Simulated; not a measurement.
# W2SeBr6, r2SCAN: a self-consistent calculation at fixed positions

Program: an electronic-structure code (development build), plane waves with its own PAW datasets. The cell is a known structure type with other elements put in, at an estimated volume. It was generated, and needn't be a real material.

## Input

Lengths are in Å, energies in eV and positions fractional. Keys for the starting density, mixing and convergence are left out.

```yaml
crystal:
  lattice:
    - [0.0, 4.869025, 4.869025]
    - [4.869025, 0.0, 4.869025]
    - [4.869025, 4.869025, 0.0]
  atoms:
    - { symbol: W, position: [0.25, 0.25, 0.25] }
    - { symbol: W, position: [0.75, 0.75, 0.75] }
    - { symbol: Se, position: [0.0, 0.0, 0.0] }
    - { symbol: Br, position: [0.755, 0.245, 0.245] }
    - { symbol: Br, position: [0.245, 0.755, 0.245] }
    - { symbol: Br, position: [0.245, 0.755, 0.755] }
    - { symbol: Br, position: [0.755, 0.245, 0.755] }
    - { symbol: Br, position: [0.245, 0.245, 0.755] }
    - { symbol: Br, position: [0.755, 0.755, 0.245] }
kpoints:
  mp_grid: { grid: [3, 3, 3], shift: [0.0, 0.0, 0.0] }
magnetization:
  spin_polarized: false
scf:
  occupations: { method: fermi_dirac }
  lower_state_search: "off"
hamiltonian:
  pseudopotentials: { kind: paw }
  xc: r2scan
basis:
  ecutwfc: 500
```

## Result

- Free energy: -43012.8832 eV per cell, -4779.2092 eV per atom (its zero depends on the PAW datasets)
- Energy extrapolated to zero smearing: -43012.6525 eV per cell
- Valence electrons: 86
- k-points at the start of the run: 4
- Spin: not polarised

Electrons near each atom are the smooth valence density's integral over a sphere (radii in Å: W 1.40, Se 1.40, Br 1.40). The spheres may overlap, only waves up to 11 Å⁻¹ are summed, and the values aren't ionic charges.

| Atom | Electrons |
|---|---|
| W 1 | 11.79 |
| W 2 | 11.79 |
| Se 3 | 15.38 |
| Br 4 | 6.12 |
| Br 5 | 6.12 |
| Br 6 | 6.12 |
| Br 7 | 6.12 |
| Br 8 | 6.12 |
| Br 9 | 6.12 |

Long-wave Fourier components of the smooth valence density, as its integral over the cell times exp(-iG·r), in electrons:

| h k l | d, Å | Re | Im |
|---|---|---|---|
| 0 1 0 | 5.622 | 14.9 | 0.00 |
| 1 0 0 | 5.622 | 14.9 | 0.00 |
| 1 1 1 | 5.622 | 14.9 | 0.00 |
| 0 0 1 | 5.622 | 14.9 | 0.00 |
| 0 1 1 | 4.869 | 2.06 | 0.00 |
| 1 0 1 | 4.869 | 2.06 | 0.00 |
| 1 1 0 | 4.869 | 2.06 | 0.00 |
| 1 -1 0 | 3.443 | 21.0 | 0.00 |
| 1 2 1 | 3.443 | 21.0 | 0.00 |
| 2 1 1 | 3.443 | 21.0 | 0.00 |
| 0 1 -1 | 3.443 | 21.0 | 0.00 |
| 1 0 -1 | 3.443 | 21.0 | 0.00 |
| 1 1 2 | 3.443 | 21.0 | 0.00 |
| 0 2 1 | 2.936 | 10.4 | 0.00 |

This state isn't known to be the ground state.
